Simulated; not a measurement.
# Cu2Se4SnFe, a composed functional: a self-consistent calculation at fixed positions

Program: an electronic-structure code (development build), plane waves with its own PAW datasets. The cell is a known structure type with other elements put in, at an estimated volume. It was generated, and needn't be a real material.

## Input

Lengths are in Å, energies in eV and positions fractional. Keys for the starting density, mixing and convergence are left out.

```yaml
crystal:
  lattice:
    - [5.601517, 0.0, 0.0]
    - [0.0, 5.601517, 0.0]
    - [0.0, 0.0, 5.601517]
  atoms:
    - { symbol: Cu, position: [0.0, 0.5, 0.5003] }
    - { symbol: Cu, position: [0.5, 0.0, 0.4997] }
    - { symbol: Se, position: [0.2552, 0.2551, 0.2554] }
    - { symbol: Se, position: [0.2551, 0.7448, 0.7446] }
    - { symbol: Se, position: [0.7448, 0.7449, 0.2554] }
    - { symbol: Se, position: [0.7449, 0.2552, 0.7446] }
    - { symbol: Sn, position: [0.0, 0.0, 0.0] }
    - { symbol: Fe, position: [0.5, 0.5, 0.0] }
kpoints:
  mp_grid: { grid: [2, 2, 2], shift: [0, 0, 0] }
magnetization:
  spin_polarized: false
scf:
  occupations: { method: fermi_dirac }
hamiltonian:
  pseudopotentials: { kind: paw }
  xc: { exchange: pbesol, correlation: pbesol, exx: { coeff: 0.061 } }
basis:
  ecutwfc: 420
```

## Result

The hybrid ran on the mesh above. Its free energy and density were then corrected to a 3×3×3 mesh, by adding the change that a PBEsol run showed between the two meshes.

- Free energy: -45299.2369 eV per cell, -5662.4046 eV per atom (its zero depends on the PAW datasets)
- Valence electrons: 132
- k-points at the start of the run: 6
- Spin: not polarised

Electrons near each atom are the smooth valence density's integral over a sphere (radii in Å: Cu 1.40, Se 1.40, Sn 1.40, Fe 1.40). The spheres may overlap, only waves up to 11 Å⁻¹ are summed, and the values aren't ionic charges.

| Atom | Electrons |
|---|---|
| Cu 1 | 18.63 |
| Cu 2 | 18.63 |
| Se 3 | 15.17 |
| Se 4 | 15.17 |
| Se 5 | 15.17 |
| Se 6 | 15.17 |
| Sn 7 | 12.48 |
| Fe 8 | 15.59 |

Long-wave Fourier components of the smooth valence density, as its integral over the cell times exp(-iG·r), in electrons:

| h k l | d, Å | Re | Im |
|---|---|---|---|
| 0 0 1 | 5.601 | -10.9 | 0.00 |
| 0 1 0 | 5.601 | -4.62 | 0.00 |
| 1 0 0 | 5.601 | -4.62 | 0.00 |
| 0 1 1 | 3.961 | -3.14 | -0.08 |
| 0 1 -1 | 3.961 | -3.14 | 0.08 |
| 1 0 1 | 3.961 | -3.14 | 0.08 |
| 1 0 -1 | 3.961 | -3.14 | -0.08 |
| 1 1 0 | 3.961 | -9.46 | 0.00 |
| 1 -1 0 | 3.961 | -9.46 | 0.00 |
| 1 1 1 | 3.234 | 50.6 | 45.5 |
| 1 1 -1 | 3.234 | 50.6 | -45.5 |
| 1 -1 1 | 3.234 | 50.6 | -45.5 |
| 1 -1 -1 | 3.234 | 50.6 | 45.5 |
| 0 0 2 | 2.801 | 5.41 | 0.00 |

This state isn't known to be the ground state.
